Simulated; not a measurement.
# VCo, a composed functional: a self-consistent calculation at fixed positions

Program: an electronic-structure code (development build), plane waves with its own PAW datasets. The cell is a known structure type with other elements put in, at an estimated volume. It was generated, and needn't be a real material.

## Input

Lengths are in Å, energies in eV and positions fractional. Keys for the starting density, mixing and convergence are left out.

```yaml
crystal:
  lattice:
    - [2.902756, 0.0, 0.0]
    - [0.0, 2.902756, 0.0]
    - [0.0, 0.0, 2.902756]
  atoms:
    - { symbol: V, position: [0.5, 0.5, 0.5] }
    - { symbol: Co, position: [0.0, 0.0, 0.0] }
kpoints:
  mp_grid: { grid: [6, 6, 6], shift: [0.0, 0.0, 0.0] }
magnetization:
  spin_polarized: false
scf:
  occupations: { method: fermi_dirac }
  lower_state_search: "off"
hamiltonian:
  pseudopotentials: { kind: paw }
  xc: { exchange: { b88: 0.79, slater: 0.21 }, correlation: vwn5 }
basis:
  ecutwfc: 420
```

## Result

- Free energy: -8067.6080 eV per cell, -4033.8040 eV per atom (its zero depends on the PAW datasets)
- Energy extrapolated to zero smearing: -8067.5337 eV per cell
- Valence electrons: 30
- k-points at the start of the run: 20
- Spin: not polarised

Electrons near each atom are the smooth valence density's integral over a sphere (radii in Å: V 1.40, Co 1.39). The spheres may overlap, only waves up to 11 Å⁻¹ are summed, and the values aren't ionic charges.

| Atom | Electrons |
|---|---|
| V 1 | 12.41 |
| Co 2 | 16.93 |

Long-wave Fourier components of the smooth valence density, as its integral over the cell times exp(-iG·r), in electrons:

| h k l | d, Å | Re | Im |
|---|---|---|---|
| 0 0 1 | 2.903 | 4.28 | 0.00 |
| 0 1 0 | 2.903 | 4.28 | 0.00 |
| 1 0 0 | 2.903 | 4.28 | 0.00 |
| 0 1 1 | 2.053 | 15.6 | 0.00 |
| 0 1 -1 | 2.053 | 15.6 | 0.00 |
| 1 0 1 | 2.053 | 15.6 | 0.00 |
| 1 0 -1 | 2.053 | 15.6 | 0.00 |
| 1 1 0 | 2.053 | 15.6 | 0.00 |
| 1 -1 0 | 2.053 | 15.6 | 0.00 |
| 1 1 1 | 1.676 | 3.52 | 0.00 |
| 1 1 -1 | 1.676 | 3.52 | 0.00 |
| 1 -1 1 | 1.676 | 3.52 | 0.00 |
| 1 -1 -1 | 1.676 | 3.52 | 0.00 |
| 0 0 2 | 1.451 | 10.3 | 0.00 |

This state isn't known to be the ground state.
